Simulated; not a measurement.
# Sn2H8, a composed functional: a self-consistent calculation at fixed positions

Program: an electronic-structure code (development build), plane waves with its own PAW datasets. The cell is a crystal's, with a point defect. It was generated, and needn't be a real material.

## Input

Lengths are in Å, energies in eV and positions fractional. Keys for the starting density, mixing and convergence are left out.

```yaml
crystal:
  lattice:
    - [-0.002148, 4.655824, -0.000781]
    - [4.479904, -2.330008, -0.019356]
    - [-0.121714, 2.329296, -7.728357]
  atoms:
    - { symbol: Sn, position: [0.950375, 0.754397, 0.754445] }
    - { symbol: H, position: [0.073565, 0.229889, 0.250286] }
    - { symbol: H, position: [0.948846, 0.426885, 0.792456] }
    - { symbol: H, position: [0.318105, 0.026524, 0.688233] }
    - { symbol: H, position: [0.018809, 0.529769, 0.18723] }
    - { symbol: H, position: [0.691049, 0.963174, 0.298353] }
    - { symbol: H, position: [0.737624, 0.653803, 0.578757] }
    - { symbol: H, position: [0.685178, 0.827655, 0.923725] }
    - { symbol: Sn, position: [0.248243, 0.36683, 0.414839] }
    - { symbol: H, position: [0.323527, 0.142708, 0.076003] }
kpoints:
  mp_grid: { grid: [5, 4, 3], shift: [0.0, 0.0, 0.5] }
magnetization:
  spin_polarized: false
scf:
  occupations: { method: fermi_dirac }
  lower_state_search: "off"
hamiltonian:
  pseudopotentials: { kind: paw }
  xc: { exchange: { rpbe: 0.45, pbe: 0.55 }, correlation: lda }
total_charge: 2
basis:
  ecutwfc: 420
```

## Result

- Free energy: -12294.1964 eV per cell, -1229.4196 eV per atom (its zero depends on the PAW datasets)
- Energy extrapolated to zero smearing: -12294.1268 eV per cell
- Valence electrons: 34
- k-points at the start of the run: 31
- Spin: not polarised

Electrons near each atom are the smooth valence density's integral over a sphere (radii in Å: Sn 1.40, H 0.66). The spheres may overlap, only waves up to 11 Å⁻¹ are summed, and the values aren't ionic charges.

| Atom | Electrons |
|---|---|
| Sn 1 | 12.43 |
| H 2 | 0.61 |
| H 3 | 0.64 |
| H 4 | 0.70 |
| H 5 | 0.40 |
| H 6 | 0.44 |
| H 7 | 0.62 |
| H 8 | 0.64 |
| Sn 9 | 11.83 |
| H 10 | 0.38 |

Long-wave Fourier components of the smooth valence density, as its integral over the cell times exp(-iG·r), in electrons:

| h k l | d, Å | Re | Im |
|---|---|---|---|
| 0 0 1 | 7.728 | -9.47 | 5.97 |
| 0 1 0 | 4.479 | -6.10 | 2.75 |
| 1 -1 1 | 3.998 | 7.87 | -5.98 |
| 1 0 0 | 3.994 | 10.4 | -5.96 |
| 1 -1 0 | 3.987 | 10.6 | -2.42 |
| 1 0 1 | 3.985 | -7.94 | 16.6 |
| 0 1 -1 | 3.894 | 19.9 | 2.73 |
| 0 0 2 | 3.864 | -6.92 | 8.06 |
| 0 1 1 | 3.856 | -8.54 | 9.02 |
| 1 -1 2 | 3.232 | -4.99 | 15.6 |
| 1 0 -1 | 3.230 | 7.60 | -0.43 |
| 1 -1 -1 | 3.215 | -18.0 | -4.02 |
| 1 0 2 | 3.215 | -3.76 | -5.37 |
| 0 1 -2 | 2.942 | -7.29 | -5.12 |

This state isn't known to be the ground state.
